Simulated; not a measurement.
# B4COBr6, a composed functional: a self-consistent calculation at fixed positions

Program: an electronic-structure code (development build), plane waves with its own PAW datasets. The cell is a known structure type with other elements put in, then strained and with its atoms displaced. It was generated, and needn't be a real material.

## Input

Lengths are in Å, energies in eV and positions fractional. Keys for the starting density, mixing and convergence are left out.

```yaml
crystal:
  lattice:
    - [5.807067, 3.375924, 2.622205]
    - [-5.785128, 3.334851, 2.626118]
    - [-0.024601, -6.699518, 2.609833]
  atoms:
    - { symbol: B, position: [0.291832, 0.28702, 0.271842] }
    - { symbol: B, position: [0.322882, 0.32682, 0.087504] }
    - { symbol: B, position: [0.076393, 0.337484, 0.319281] }
    - { symbol: B, position: [0.323842, 0.078409, 0.312157] }
    - { symbol: C, position: [0.498852, 0.532624, 0.514442] }
    - { symbol: O, position: [0.65563, 0.651814, 0.661636] }
    - { symbol: Br, position: [0.112005, 0.128553, 0.789042] }
    - { symbol: Br, position: [0.787574, 0.101492, 0.113498] }
    - { symbol: Br, position: [0.104551, 0.787368, 0.117314] }
    - { symbol: Br, position: [0.505194, 0.537494, 0.087306] }
    - { symbol: Br, position: [0.116746, 0.56865, 0.553805] }
    - { symbol: Br, position: [0.544154, 0.103866, 0.525225] }
kpoints:
  mp_grid: { grid: [3, 3, 3], shift: [0.5, 0.5, 0.5] }
magnetization:
  spin_polarized: false
scf:
  occupations: { method: fermi_dirac }
  lower_state_search: "off"
hamiltonian:
  pseudopotentials: { kind: paw }
  xc: { exchange: r2scan, correlation: pbe }
basis:
  ecutwfc: 500
```

## Result

- Free energy: -18201.8849 eV per cell, -1516.8237 eV per atom (its zero depends on the PAW datasets)
- Energy extrapolated to zero smearing: -18201.8849 eV per cell
- Valence electrons: 64
- k-points at the start of the run: 14
- Spin: not polarised

Electrons near each atom are the smooth valence density's integral over a sphere (radii in Å: B 1.15, C 1.06, O 0.95, Br 1.40). The spheres may overlap, only waves up to 11 Å⁻¹ are summed, and the values aren't ionic charges.

| Atom | Electrons |
|---|---|
| B 1 | 3.55 |
| B 2 | 3.65 |
| B 3 | 2.95 |
| B 4 | 3.30 |
| C 5 | 4.82 |
| O 6 | 6.01 |
| Br 7 | 6.24 |
| Br 8 | 6.20 |
| Br 9 | 6.24 |
| Br 10 | 6.50 |
| Br 11 | 6.28 |
| Br 12 | 6.40 |

Long-wave Fourier components of the smooth valence density, as its integral over the cell times exp(-iG·r), in electrons:

| h k l | d, Å | Re | Im |
|---|---|---|---|
| 1 0 0 | 6.199 | -3.76 | -6.99 |
| 0 1 0 | 6.188 | -3.56 | -4.33 |
| 0 0 1 | 6.183 | -2.62 | -5.34 |
| 1 0 -1 | 5.821 | 9.98 | -0.89 |
| 1 -1 0 | 5.796 | 9.56 | 1.85 |
| 0 1 -1 | 5.785 | 9.15 | 0.39 |
| 1 1 -1 | 4.240 | 2.50 | 3.46 |
| 1 -1 -1 | 4.239 | 6.60 | -3.11 |
| 1 -1 1 | 4.218 | 6.08 | 4.75 |
| 1 1 0 | 3.663 | 1.60 | 2.25 |
| 0 1 1 | 3.659 | 0.09 | -1.84 |
| 1 0 1 | 3.655 | 0.53 | 0.16 |
| 2 0 -1 | 3.431 | -12.6 | 4.33 |
| 1 0 -2 | 3.424 | -11.6 | -1.86 |

This state isn't known to be the ground state.
